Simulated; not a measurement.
# YbTe, r2SCAN: a self-consistent calculation at fixed positions

Program: an electronic-structure code (development build), plane waves with its own PAW datasets. The cell matches entry 1527816 of the Crystallography Open Database, at 1.043 times its volume per atom.

## Input

Lengths are in Å, energies in eV and positions fractional. Keys for the starting density, mixing and convergence are left out.

```yaml
crystal:
  lattice:
    - [0.0, 3.23021509, 3.23021509]
    - [3.23021509, 0.0, 3.23021509]
    - [3.23021509, 3.23021509, 0.0]
  atoms:
    - { symbol: Yb, position: [0.0, 0.0, 0.0] }
    - { symbol: Te, position: [0.5, 0.5, 0.5] }
kpoints:
  mp_grid: { grid: [5, 5, 5], shift: [0.0, 0.0, 0.0] }
magnetization:
  spin_polarized: false
scf:
  occupations: { method: fermi_dirac }
  lower_state_search: standard
hamiltonian:
  pseudopotentials: { kind: paw }
  xc: r2scan
basis:
  ecutwfc: 500
```

## Result

- Free energy: -20804.2750 eV per cell, -10402.1375 eV per atom (its zero depends on the PAW datasets)
- Energy extrapolated to zero smearing: -20804.2496 eV per cell
- Valence electrons: 40
- k-points at the start of the run: 10
- Spin: not polarised

Electrons near each atom are the smooth valence density's integral over a sphere (radii in Å: Yb 1.40, Te 1.40). The spheres may overlap, only waves up to 11 Å⁻¹ are summed, and the values aren't ionic charges.

| Atom | Electrons |
|---|---|
| Yb 1 | 21.96 |
| Te 2 | 14.25 |

Long-wave Fourier components of the smooth valence density, as its integral over the cell times exp(-iG·r), in electrons:

| h k l | d, Å | Re | Im |
|---|---|---|---|
| 0 0 1 | 3.730 | 7.19 | 0.00 |
| 0 1 0 | 3.730 | 7.19 | 0.00 |
| 1 0 0 | 3.730 | 7.19 | 0.00 |
| 1 1 1 | 3.730 | 7.19 | 0.00 |
| 0 1 1 | 3.230 | 27.2 | 0.00 |
| 1 0 1 | 3.230 | 27.2 | 0.00 |
| 1 1 0 | 3.230 | 27.2 | 0.00 |
| 0 1 -1 | 2.284 | 20.7 | 0.00 |
| 1 0 -1 | 2.284 | 20.7 | 0.00 |
| 1 1 2 | 2.284 | 20.7 | 0.00 |
| 1 2 1 | 2.284 | 20.7 | 0.00 |
| 1 -1 0 | 2.284 | 20.7 | 0.00 |
| 2 1 1 | 2.284 | 20.7 | 0.00 |
| 0 1 2 | 1.948 | 6.01 | 0.00 |

This state isn't known to be the ground state.
